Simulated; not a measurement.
# Lu2Cr2Ge6, BLYP: a self-consistent calculation at fixed positions

Program: an electronic-structure code (development build), plane waves with its own PAW datasets. The cell is a slab in vacuum. It was generated, and needn't be a real material.

## Input

Lengths are in Å, energies in eV and positions fractional. Keys for the starting density, mixing and convergence are left out.

```yaml
crystal:
  lattice:
    - [6.058005, 0.0, 0.0]
    - [0.321856, -5.571849, 0.0]
    - [0.0, 0.0, 21.7534165]
  atoms:
    - { symbol: Lu, position: [0.63863, 0.723948, 0.52423792] }
    - { symbol: Lu, position: [0.149718, 0.228976, 0.60925678] }
    - { symbol: Cr, position: [0.171523, 0.002178, 0.43882191] }
    - { symbol: Cr, position: [0.15111, 0.544486, 0.45466261] }
    - { symbol: Ge, position: [0.421141, 0.256045, 0.48725679] }
    - { symbol: Ge, position: [0.141247, 0.730617, 0.53363351] }
    - { symbol: Ge, position: [0.853156, 0.257967, 0.49080555] }
    - { symbol: Ge, position: [0.833594, 0.754343, 0.39074322] }
    - { symbol: Ge, position: [0.665195, 0.263884, 0.59028788] }
    - { symbol: Ge, position: [0.409058, 0.7423, 0.40926889] }
kpoints:
  mp_grid: { grid: [3, 3, 1], shift: [0.0, 0.0, 0.0] }
magnetization:
  spin_polarized: false
scf:
  occupations: { method: fermi_dirac, width: 0.0732 }
  lower_state_search: "off"
hamiltonian:
  pseudopotentials: { kind: paw }
  xc: blyp
efield:
  axis: 3
  dipole_correction: true
  amplitude: -0.242
basis:
  ecutwfc: 420
```

## Result

- Free energy: -62106.9975 eV per cell, -6210.6997 eV per atom (its zero depends on the PAW datasets)
- Energy extrapolated to zero smearing: -62106.9145 eV per cell
- Valence electrons: 162
- k-points at the start of the run: 5
- Spin: not polarised

Electrons near each atom are the smooth valence density's integral over a sphere (radii in Å: Lu 1.40, Cr 1.40, Ge 1.40). The spheres may overlap, only waves up to 11 Å⁻¹ are summed, and the values aren't ionic charges.

| Atom | Electrons |
|---|---|
| Lu 1 | 22.83 |
| Lu 2 | 22.70 |
| Cr 3 | 13.70 |
| Cr 4 | 14.16 |
| Ge 5 | 13.18 |
| Ge 6 | 13.45 |
| Ge 7 | 13.06 |
| Ge 8 | 12.71 |
| Ge 9 | 12.97 |
| Ge 10 | 13.46 |

Long-wave Fourier components of the smooth valence density, as its integral over the cell times exp(-iG·r), in electrons:

| h k l | d, Å | Re | Im |
|---|---|---|---|
| 0 0 1 | 21.753 | -145 | 2.55 |
| 0 0 2 | 10.877 | 102 | -2.73 |
| 0 0 3 | 7.251 | -49.9 | -0.09 |
| 1 0 0 | 6.048 | 5.70 | -12.8 |
| 1 0 1 | 5.827 | -2.12 | 12.8 |
| 1 0 -1 | 5.827 | -4.45 | 8.44 |
| 0 1 0 | 5.572 | -4.19 | 3.16 |
| 0 0 4 | 5.438 | 7.96 | 4.56 |
| 0 1 1 | 5.398 | 32.8 | -5.32 |
| 0 1 -1 | 5.398 | -22.8 | -3.90 |
| 1 0 2 | 5.286 | -0.67 | -6.96 |
| 1 0 -2 | 5.286 | -4.46 | -2.59 |
| 0 1 2 | 4.959 | -48.0 | 9.54 |
| 0 1 -2 | 4.959 | 34.2 | 6.36 |

This state isn't known to be the ground state.
